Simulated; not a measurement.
# Cr2Ca2Mn2, PBE: a self-consistent calculation at fixed positions

Program: an electronic-structure code (development build), plane waves with its own PAW datasets. The cell is a known structure type with other elements put in, at an estimated volume. It was generated, and needn't be a real material.

## Input

Lengths are in Å, energies in eV and positions fractional. Keys for the starting density, mixing and convergence are left out.

```yaml
crystal:
  lattice:
    - [4.121378, 0.0, 0.0]
    - [0.0, 4.121378, 0.0]
    - [0.0, 0.0, 7.060992]
  atoms:
    - { symbol: Cr, position: [0.0, 0.5, 0.706] }
    - { symbol: Cr, position: [0.5, 0.0, 0.294] }
    - { symbol: Ca, position: [0.0, 0.5, 0.169] }
    - { symbol: Ca, position: [0.5, 0.0, 0.831] }
    - { symbol: Mn, position: [0.0, 0.0, 0.0] }
    - { symbol: Mn, position: [0.5, 0.5, 0.0] }
kpoints:
  mp_grid: { grid: [5, 5, 3], shift: [0.0, 0.0, 0.5] }
magnetization:
  spin_polarized: false
scf:
  occupations: { method: fermi_dirac }
  lower_state_search: "off"
hamiltonian:
  pseudopotentials: { kind: paw }
  xc: pbe
basis:
  ecutwfc: 420
```

## Result

- Free energy: -18173.7991 eV per cell, -3028.9665 eV per atom (its zero depends on the PAW datasets)
- Energy extrapolated to zero smearing: -18173.4953 eV per cell
- Valence electrons: 78
- k-points at the start of the run: 12
- Spin: not polarised

Electrons near each atom are the smooth valence density's integral over a sphere (radii in Å: Cr 1.40, Ca 1.40, Mn 1.40). The spheres may overlap, only waves up to 11 Å⁻¹ are summed, and the values aren't ionic charges.

| Atom | Electrons |
|---|---|
| Cr 1 | 12.83 |
| Cr 2 | 12.83 |
| Ca 3 | 9.17 |
| Ca 4 | 9.17 |
| Mn 5 | 14.77 |
| Mn 6 | 14.77 |

Long-wave Fourier components of the smooth valence density, as its integral over the cell times exp(-iG·r), in electrons:

| h k l | d, Å | Re | Im |
|---|---|---|---|
| 0 0 1 | 7.061 | 29.5 | 0.00 |
| 0 1 1 | 3.559 | 0.00 | -8.60 |
| 0 1 -1 | 3.559 | 0.00 | 8.60 |
| 1 0 1 | 3.559 | 0.00 | 8.60 |
| 1 0 -1 | 3.559 | 0.00 | -8.60 |
| 0 0 2 | 3.530 | -1.47 | 0.00 |
| 1 1 0 | 2.914 | -8.66 | 0.00 |
| 1 -1 0 | 2.914 | -8.66 | 0.00 |
| 1 1 1 | 2.694 | 18.9 | 0.00 |
| 1 1 -1 | 2.694 | 18.9 | 0.00 |
| 1 -1 1 | 2.694 | 18.9 | 0.00 |
| 1 -1 -1 | 2.694 | 18.9 | 0.00 |
| 0 1 2 | 2.681 | 0.00 | 17.5 |
| 0 1 -2 | 2.681 | 0.00 | -17.5 |

This state isn't known to be the ground state.
